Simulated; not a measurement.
# Cd6Nb2Tb2Mn4, PBE: a self-consistent calculation at fixed positions

Program: an electronic-structure code (development build), plane waves with its own PAW datasets. The cell is a stack of two films. It was generated, and needn't be a real material.

## Input

Lengths are in Å, energies in eV and positions fractional. Keys for the starting density, mixing and convergence are left out.

```yaml
crystal:
  lattice:
    - [5.641566, 0.035533, -0.05887]
    - [-2.851555, -5.091132, 0.047546]
    - [-0.102829, -0.036529, 10.019594]
  atoms:
    - { symbol: Cd, position: [0.294317, 0.959858, 0.148861] }
    - { symbol: Cd, position: [0.693262, 0.651256, 0.412573] }
    - { symbol: Cd, position: [0.339142, 0.50811, 0.156636] }
    - { symbol: Cd, position: [0.683931, 0.141619, 0.386243] }
    - { symbol: Cd, position: [0.841703, 0.99857, 0.127683] }
    - { symbol: Cd, position: [0.138803, 0.639235, 0.396035] }
    - { symbol: Nb, position: [0.796079, 0.477173, 0.146472] }
    - { symbol: Nb, position: [0.158366, 0.087288, 0.407439] }
    - { symbol: Tb, position: [0.102363, 0.285187, 0.808701] }
    - { symbol: Tb, position: [0.438861, 0.929214, 0.907928] }
    - { symbol: Mn, position: [0.643313, 0.324799, 0.646099] }
    - { symbol: Mn, position: [0.131829, 0.835516, 0.650456] }
    - { symbol: Mn, position: [0.624545, 0.798107, 0.654888] }
    - { symbol: Mn, position: [0.760808, 0.616637, 0.843029] }
kpoints:
  mp_grid: { grid: [4, 4, 2], shift: [0.0, 0.5, 0.5] }
magnetization:
  spin_polarized: false
scf:
  occupations: { method: fermi_dirac }
  lower_state_search: "off"
hamiltonian:
  pseudopotentials: { kind: paw }
  xc: pbe
basis:
  ecutwfc: 420
```

## Result

- Free energy: -94094.0988 eV per cell, -6721.0071 eV per atom (its zero depends on the PAW datasets)
- Energy extrapolated to zero smearing: -94093.0071 eV per cell
- Valence electrons: 244
- k-points at the start of the run: 16
- Spin: not polarised

Electrons near each atom are the smooth valence density's integral over a sphere (radii in Å: Cd 1.40, Nb 1.40, Tb 1.40, Mn 1.40). The spheres may overlap, only waves up to 11 Å⁻¹ are summed, and the values aren't ionic charges.

| Atom | Electrons |
|---|---|
| Cd 1 | 19.12 |
| Cd 2 | 19.07 |
| Cd 3 | 18.96 |
| Cd 4 | 18.97 |
| Cd 5 | 18.95 |
| Cd 6 | 19.06 |
| Nb 7 | 11.22 |
| Nb 8 | 11.30 |
| Tb 9 | 16.78 |
| Tb 10 | 16.96 |
| Mn 11 | 14.17 |
| Mn 12 | 14.25 |
| Mn 13 | 14.24 |
| Mn 14 | 14.27 |

Long-wave Fourier components of the smooth valence density, as its integral over the cell times exp(-iG·r), in electrons:

| h k l | d, Å | Re | Im |
|---|---|---|---|
| 0 0 1 | 10.018 | -9.41 | -22.0 |
| 0 1 0 | 5.073 | 10.7 | 24.7 |
| 0 0 2 | 5.009 | -18.9 | -1.59 |
| 1 -1 0 | 4.956 | -7.33 | -7.03 |
| 1 0 0 | 4.904 | -7.55 | 10.9 |
| 0 1 1 | 4.539 | 10.3 | -10.0 |
| 0 1 -1 | 4.513 | 10.7 | -3.94 |
| 1 -1 -1 | 4.480 | -2.84 | 9.74 |
| 1 0 -1 | 4.430 | 3.67 | -14.2 |
| 1 -1 1 | 4.404 | 10.6 | 21.3 |
| 1 0 1 | 4.380 | -12.5 | -18.2 |
| 0 1 2 | 3.577 | 12.0 | -2.87 |
| 1 -1 -2 | 3.561 | -4.72 | 7.91 |
| 0 1 -2 | 3.552 | 6.49 | 19.7 |

This state isn't known to be the ground state.
